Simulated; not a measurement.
# GaRu2Ge2, PBE with spin-orbit coupling: a self-consistent calculation at fixed positions

Program: an electronic-structure code (development build), plane waves with its own PAW datasets. The cell is a known structure type with other elements put in, then strained and with its atoms displaced. It was generated, and needn't be a real material.

## Input

Lengths are in Å, energies in eV and positions fractional. Keys for the starting density, mixing and convergence are left out.

```yaml
crystal:
  lattice:
    - [0.033378, 4.035171, 0.064016]
    - [4.030015, 0.033378, -0.034394]
    - [2.071792, 1.959648, -4.640668]
  atoms:
    - { symbol: Ga, position: [0.996436, 0.998147, 0.003635] }
    - { symbol: Ru, position: [0.763558, 0.26115, 0.501755], spin: 2, spin_axis: [0.38036, 0.35978, -0.85199] }
    - { symbol: Ru, position: [0.246377, 0.756929, 0.508557], spin: 2, spin_axis: [0.38036, 0.35978, -0.85199] }
    - { symbol: Ge, position: [0.383606, 0.352021, 0.248303] }
    - { symbol: Ge, position: [0.61833, 0.638537, 0.762485] }
kpoints:
  mp_grid: { grid: [5, 5, 4], shift: [0.0, 0.0, 0.5] }
magnetization:
  noncollinear: true
  spin_orbit: true
scf:
  occupations: { method: fermi_dirac }
hamiltonian:
  pseudopotentials: { kind: paw_fr }
  xc: pbe
basis:
  ecutwfc: 420
```

## Result

- Free energy: -24132.4389 eV per cell, -4826.4878 eV per atom (its zero depends on the PAW datasets)
- Energy extrapolated to zero smearing: -24132.3870 eV per cell
- Valence electrons: 73
- k-points at the start of the run: 100
- Spin: spinor wavefunctions, with every site's spin moment under 0.01 μB

Electrons near each atom are the smooth valence density's integral over a sphere (radii in Å: Ga 1.40, Ru 1.40, Ge 1.40). The spheres may overlap, only waves up to 11 Å⁻¹ are summed, and the values aren't ionic charges.

| Atom | Electrons |
|---|---|
| Ga 1 | 11.76 |
| Ru 2 | 15.53 |
| Ru 3 | 15.60 |
| Ge 4 | 13.93 |
| Ge 5 | 13.88 |

Long-wave Fourier components of the smooth valence density, as its integral over the cell times exp(-iG·r), in electrons:

| h k l | d, Å | Re | Im |
|---|---|---|---|
| 0 0 1 | 4.653 | -13.8 | 0.55 |
| 1 0 0 | 3.745 | -4.75 | 0.28 |
| 0 1 1 | 3.721 | -7.69 | -0.02 |
| 0 1 0 | 3.674 | -3.65 | -0.26 |
| 1 0 1 | 3.658 | -5.87 | 0.65 |
| 1 1 1 | 2.875 | 9.11 | 2.17 |
| 1 -1 0 | 2.827 | 8.89 | -1.04 |
| 1 0 -1 | 2.498 | 17.9 | 0.68 |
| 0 1 2 | 2.479 | 18.0 | -0.68 |
| 1 1 0 | 2.457 | 22.4 | -1.14 |
| 1 -1 -1 | 2.454 | 27.1 | 1.17 |
| 0 1 -1 | 2.437 | 21.3 | 1.08 |
| 1 1 2 | 2.434 | 25.9 | -2.58 |
| 1 0 2 | 2.422 | 19.5 | -1.05 |

This state isn't known to be the ground state.
